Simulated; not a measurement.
# LuBa, r2SCAN: a self-consistent calculation at fixed positions

Program: an electronic-structure code (development build), plane waves with its own PAW datasets. The cell is a known structure type with other elements put in, at an estimated volume. It was generated, and needn't be a real material.

## Input

Lengths are in Å, energies in eV and positions fractional. Keys for the starting density, mixing and convergence are left out.

```yaml
crystal:
  lattice:
    - [4.340145, 0.0, 0.0]
    - [0.0, 4.340145, 0.0]
    - [0.0, 0.0, 4.340145]
  atoms:
    - { symbol: Lu, position: [0.0, 0.0, 0.0] }
    - { symbol: Ba, position: [0.5, 0.5, 0.5] }
kpoints:
  mp_grid: { grid: [4, 4, 4], shift: [0.0, 0.0, 0.0] }
magnetization:
  spin_polarized: false
scf:
  occupations: { method: fermi_dirac, width: 0.0212 }
  lower_state_search: "off"
hamiltonian:
  pseudopotentials: { kind: paw }
  xc: r2scan
basis:
  ecutwfc: 500
```

## Result

- Free energy: -20707.2546 eV per cell, -10353.6273 eV per atom (its zero depends on the PAW datasets)
- Energy extrapolated to zero smearing: -20707.2523 eV per cell
- Valence electrons: 35
- k-points at the start of the run: 10
- Spin: not polarised

Electrons near each atom are the smooth valence density's integral over a sphere (radii in Å: Lu 1.40, Ba 1.40). The spheres may overlap, only waves up to 11 Å⁻¹ are summed, and the values aren't ionic charges.

| Atom | Electrons |
|---|---|
| Lu 1 | 22.67 |
| Ba 2 | 7.41 |

Long-wave Fourier components of the smooth valence density, as its integral over the cell times exp(-iG·r), in electrons:

| h k l | d, Å | Re | Im |
|---|---|---|---|
| 0 0 1 | 4.340 | 14.6 | 0.00 |
| 0 1 0 | 4.340 | 14.6 | 0.00 |
| 1 0 0 | 4.340 | 14.6 | 0.00 |
| 0 1 1 | 3.069 | 20.8 | 0.00 |
| 0 1 -1 | 3.069 | 20.8 | 0.00 |
| 1 0 1 | 3.069 | 20.8 | 0.00 |
| 1 0 -1 | 3.069 | 20.8 | 0.00 |
| 1 1 0 | 3.069 | 20.8 | 0.00 |
| 1 -1 0 | 3.069 | 20.8 | 0.00 |
| 1 1 1 | 2.506 | 12.9 | 0.00 |
| 1 1 -1 | 2.506 | 12.9 | 0.00 |
| 1 -1 1 | 2.506 | 12.9 | 0.00 |
| 1 -1 -1 | 2.506 | 12.9 | 0.00 |
| 0 0 2 | 2.170 | 15.3 | 0.00 |

This state isn't known to be the ground state.
